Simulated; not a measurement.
# YbP, PBE: a self-consistent calculation at fixed positions

Program: an electronic-structure code (development build), plane waves with its own PAW datasets. The cell is a known structure type with other elements put in, at an estimated volume. It was generated, and needn't be a real material.

## Input

Lengths are in Å, energies in eV and positions fractional. Keys for the starting density, mixing and convergence are left out.

```yaml
crystal:
  lattice:
    - [0.0, 2.805303, 2.805303]
    - [2.805303, 0.0, 2.805303]
    - [2.805303, 2.805303, 0.0]
  atoms:
    - { symbol: Yb, position: [0.5, 0.5, 0.5] }
    - { symbol: P, position: [0.0, 0.0, 0.0] }
kpoints:
  mp_grid: { grid: [6, 6, 6], shift: [0.0, 0.0, 0.0] }
magnetization:
  spin_polarized: false
scf:
  occupations: { method: fermi_dirac }
  lower_state_search: "off"
hamiltonian:
  pseudopotentials: { kind: paw }
  xc: pbe
basis:
  ecutwfc: 420
```

## Result

- Free energy: -14553.1628 eV per cell, -7276.5814 eV per atom (its zero depends on the PAW datasets)
- Energy extrapolated to zero smearing: -14553.0930 eV per cell
- Valence electrons: 29
- k-points at the start of the run: 16
- Spin: not polarised

Electrons near each atom are the smooth valence density's integral over a sphere (radii in Å: Yb 1.40, P 1.39). The spheres may overlap, only waves up to 11 Å⁻¹ are summed, and the values aren't ionic charges.

| Atom | Electrons |
|---|---|
| Yb 1 | 22.04 |
| P 2 | 4.58 |

Long-wave Fourier components of the smooth valence density, as its integral over the cell times exp(-iG·r), in electrons:

| h k l | d, Å | Re | Im |
|---|---|---|---|
| 1 1 1 | 3.239 | -15.0 | 0.00 |
| 0 0 1 | 3.239 | -15.0 | 0.00 |
| 0 1 0 | 3.239 | -15.0 | 0.00 |
| 1 0 0 | 3.239 | -15.0 | 0.00 |
| 0 1 1 | 2.805 | 17.2 | 0.00 |
| 1 0 1 | 2.805 | 17.2 | 0.00 |
| 1 1 0 | 2.805 | 17.2 | 0.00 |
| 1 1 2 | 1.984 | 12.0 | 0.00 |
| 1 2 1 | 1.984 | 12.0 | 0.00 |
| 1 -1 0 | 1.984 | 12.0 | 0.00 |
| 2 1 1 | 1.984 | 12.0 | 0.00 |
| 0 1 -1 | 1.984 | 12.0 | 0.00 |
| 1 0 -1 | 1.984 | 12.0 | 0.00 |
| 0 1 2 | 1.692 | -9.73 | 0.00 |

This state isn't known to be the ground state.
